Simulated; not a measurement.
# S2NaTi, r2SCANh: a self-consistent calculation at fixed positions

Program: an electronic-structure code (development build), plane waves with its own PAW datasets. The cell is a known structure type with other elements put in, at an estimated volume. It was generated, and needn't be a real material.

## Input

Lengths are in Å, energies in eV and positions fractional. Keys for the starting density, mixing and convergence are left out.

```yaml
crystal:
  lattice:
    - [3.545548, 0.0, 0.0]
    - [-1.772774, 3.070535, 0.0]
    - [-1.772774, 1.023512, 6.589395]
  atoms:
    - { symbol: S, position: [0.264, 0.736, 0.792], spin: 0.0 }
    - { symbol: S, position: [0.736, 0.264, 0.208], spin: 0.0 }
    - { symbol: Na, position: [0.5, 0.5, 0.5], spin: 0.0 }
    - { symbol: Ti, position: [0.0, 0.0, 0.0], spin: 1.0 }
kpoints:
  mp_grid: { grid: [6, 6, 3], shift: [0, 0, 0] }
magnetization:
  spin_polarized: true
scf:
  occupations: { method: fermi_dirac, width: 0.0123 }
hamiltonian:
  pseudopotentials: { kind: paw }
  xc: r2scanh
basis:
  ecutwfc: 500
```

## Result

- Free energy: -5810.2034 eV per cell, -1452.5508 eV per atom (its zero depends on the PAW datasets)
- Energy extrapolated to zero smearing: -5810.2034 eV per cell
- Valence electrons: 33
- k-points at the start of the run: 34
- Spin: collinear
- Total spin moment of the cell: about 1.0 μB

Electrons near each atom are the smooth valence density's integral over a sphere (radii in Å: S 1.32, Na 1.40, Ti 1.40). The spheres may overlap, only waves up to 11 Å⁻¹ are summed, and the values aren't ionic charges. The spin moments are the program's own, from other spheres that don't overlap.

| Atom | Electrons | Spin moment, μB |
|---|---|---|
| S 1 | 5.53 | -0.01 |
| S 2 | 5.53 | -0.01 |
| Na 3 | 8.32 | 0.00 |
| Ti 4 | 10.95 | 0.78 |

Long-wave Fourier components of the smooth valence density, as its integral over the cell times exp(-iG·r), in electrons:

| h k l | d, Å | Re | Im |
|---|---|---|---|
| 0 0 1 | 6.589 | 4.97 | 0.00 |
| 0 0 2 | 3.295 | 9.17 | 0.00 |
| 0 1 0 | 3.034 | 0.17 | 0.00 |
| 1 0 0 | 3.034 | 0.17 | 0.00 |
| 1 -1 -1 | 3.034 | 0.16 | 0.00 |
| 0 1 1 | 2.932 | 8.64 | 0.00 |
| 1 0 -1 | 2.932 | 8.64 | 0.00 |
| 1 -1 0 | 2.932 | 8.64 | 0.00 |
| 1 0 1 | 2.608 | 16.5 | 0.00 |
| 1 -1 -2 | 2.608 | 16.5 | 0.00 |
| 0 1 -1 | 2.608 | 16.5 | 0.00 |
| 0 1 2 | 2.425 | -1.51 | 0.00 |
| 1 0 -2 | 2.425 | -1.51 | 0.00 |
| 1 -1 1 | 2.425 | -1.51 | 0.00 |

This state isn't known to be the ground state. A hybrid can settle in a wrong state on a partly filled d or f shell, so these values are doubtful.
